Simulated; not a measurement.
# PdRb2Cl6, r2SCAN: a self-consistent calculation at fixed positions

Program: an electronic-structure code (development build), plane waves with its own PAW datasets. The cell matches entry 1010889 of the Crystallography Open Database, at 1.001 times its volume per atom.

## Input

Lengths are in Å, energies in eV and positions fractional. Keys for the starting density, mixing and convergence are left out.

```yaml
crystal:
  lattice:
    - [0.0, 4.99612772, 4.99612772]
    - [4.99612772, 0.0, 4.99612772]
    - [4.99612772, 4.99612772, 0.0]
  atoms:
    - { symbol: Pd, position: [0.0, 0.0, 0.0] }
    - { symbol: Rb, position: [0.25, 0.25, 0.25] }
    - { symbol: Rb, position: [0.75, 0.75, 0.75] }
    - { symbol: Cl, position: [0.76, 0.24, 0.24] }
    - { symbol: Cl, position: [0.24, 0.76, 0.24] }
    - { symbol: Cl, position: [0.24, 0.76, 0.76] }
    - { symbol: Cl, position: [0.76, 0.24, 0.76] }
    - { symbol: Cl, position: [0.24, 0.24, 0.76] }
    - { symbol: Cl, position: [0.76, 0.76, 0.24] }
kpoints:
  mp_grid: { grid: [3, 3, 3], shift: [0.0, 0.0, 0.0] }
magnetization:
  spin_polarized: false
scf:
  occupations: { method: gaussian, width: 0.2929 }
  lower_state_search: "off"
hamiltonian:
  pseudopotentials: { kind: paw }
  xc: r2scan
basis:
  ecutwfc: 500
```

## Result

- Free energy: -20055.5559 eV per cell, -2228.3951 eV per atom (its zero depends on the PAW datasets)
- Energy extrapolated to zero smearing: -20055.5556 eV per cell
- Valence electrons: 78
- k-points at the start of the run: 4
- Spin: not polarised

Electrons near each atom are the smooth valence density's integral over a sphere (radii in Å: Pd 1.40, Rb 1.40, Cl 1.28). The spheres may overlap, only waves up to 11 Å⁻¹ are summed, and the values aren't ionic charges.

| Atom | Electrons |
|---|---|
| Pd 1 | 17.22 |
| Rb 2 | 7.44 |
| Rb 3 | 7.44 |
| Cl 4 | 6.16 |
| Cl 5 | 6.16 |
| Cl 6 | 6.16 |
| Cl 7 | 6.16 |
| Cl 8 | 6.16 |
| Cl 9 | 6.16 |

Long-wave Fourier components of the smooth valence density, as its integral over the cell times exp(-iG·r), in electrons:

| h k l | d, Å | Re | Im |
|---|---|---|---|
| 0 0 1 | 5.769 | 17.8 | 0.00 |
| 0 1 0 | 5.769 | 17.8 | 0.00 |
| 1 0 0 | 5.769 | 17.8 | 0.00 |
| 1 1 1 | 5.769 | 17.8 | 0.00 |
| 0 1 1 | 4.996 | 13.0 | 0.00 |
| 1 0 1 | 4.996 | 13.0 | 0.00 |
| 1 1 0 | 4.996 | 13.0 | 0.00 |
| 0 1 -1 | 3.533 | 14.2 | 0.00 |
| 1 0 -1 | 3.533 | 14.2 | 0.00 |
| 1 1 2 | 3.533 | 14.2 | 0.00 |
| 1 -1 0 | 3.533 | 14.2 | 0.00 |
| 1 2 1 | 3.533 | 14.2 | 0.00 |
| 2 1 1 | 3.533 | 14.2 | 0.00 |
| 0 1 2 | 3.013 | 11.0 | 0.00 |

This state isn't known to be the ground state.
